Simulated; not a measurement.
# Pb2Ag2Br2O2, RPBE: a self-consistent calculation at fixed positions

Program: an electronic-structure code (development build), plane waves with its own PAW datasets. The cell is strained, with displaced atoms. It was generated, and needn't be a real material.

## Input

Lengths are in Å, energies in eV and positions fractional. Keys for the starting density, mixing and convergence are left out.

```yaml
crystal:
  lattice:
    - [3.853576, -0.012408, 0.00353]
    - [-0.012408, 3.897266, -0.0503]
    - [0.009816, -0.13987, 10.950312]
  atoms:
    - { symbol: Pb, position: [0.240907, 0.225499, 0.895012] }
    - { symbol: Pb, position: [0.700005, 0.7365, 0.11392] }
    - { symbol: Ag, position: [0.239563, 0.266583, 0.352485] }
    - { symbol: Ag, position: [0.737541, 0.71587, 0.661277] }
    - { symbol: Br, position: [0.254563, 0.241995, 0.59808] }
    - { symbol: Br, position: [0.764737, 0.764614, 0.402296] }
    - { symbol: O, position: [0.744272, 0.23598, 0.002489] }
    - { symbol: O, position: [0.229785, 0.735376, 0.995632] }
kpoints:
  mp_grid: { grid: [5, 5, 2], shift: [0.0, 0.5, 0.0] }
magnetization:
  spin_polarized: false
scf:
  occupations: { method: fermi_dirac }
  lower_state_search: "off"
hamiltonian:
  pseudopotentials: { kind: paw }
  xc: rpbe
basis:
  ecutwfc: 420
```

## Result

- Free energy: -45756.2402 eV per cell, -5719.5300 eV per atom (its zero depends on the PAW datasets)
- Energy extrapolated to zero smearing: -45756.2394 eV per cell
- Valence electrons: 92
- k-points at the start of the run: 26
- Spin: not polarised

Electrons near each atom are the smooth valence density's integral over a sphere (radii in Å: Pb 1.40, Ag 1.40, Br 1.40, O 0.95). The spheres may overlap, only waves up to 11 Å⁻¹ are summed, and the values aren't ionic charges.

| Atom | Electrons |
|---|---|
| Pb 1 | 12.10 |
| Pb 2 | 12.03 |
| Ag 3 | 17.94 |
| Ag 4 | 17.89 |
| Br 5 | 6.17 |
| Br 6 | 6.16 |
| O 7 | 5.68 |
| O 8 | 5.69 |

Long-wave Fourier components of the smooth valence density, as its integral over the cell times exp(-iG·r), in electrons:

| h k l | d, Å | Re | Im |
|---|---|---|---|
| 0 0 1 | 10.948 | 0.77 | 0.42 |
| 0 0 2 | 5.474 | 7.16 | 0.94 |
| 0 1 0 | 3.896 | -3.45 | -0.19 |
| 1 0 0 | 3.853 | -1.79 | -0.43 |
| 0 1 -1 | 3.701 | 10.1 | 1.05 |
| 0 0 3 | 3.649 | 31.1 | -2.70 |
| 0 1 1 | 3.641 | -4.99 | 0.73 |
| 1 0 1 | 3.637 | -8.97 | 0.61 |
| 1 0 -1 | 3.633 | 6.22 | 0.26 |
| 0 1 -2 | 3.213 | -31.5 | -6.04 |
| 1 0 2 | 3.154 | 34.4 | 2.03 |
| 1 0 -2 | 3.148 | -33.4 | -7.93 |
| 0 1 2 | 3.136 | 34.9 | 0.29 |
| 1 -1 0 | 2.749 | 33.1 | 1.17 |

This state isn't known to be the ground state.
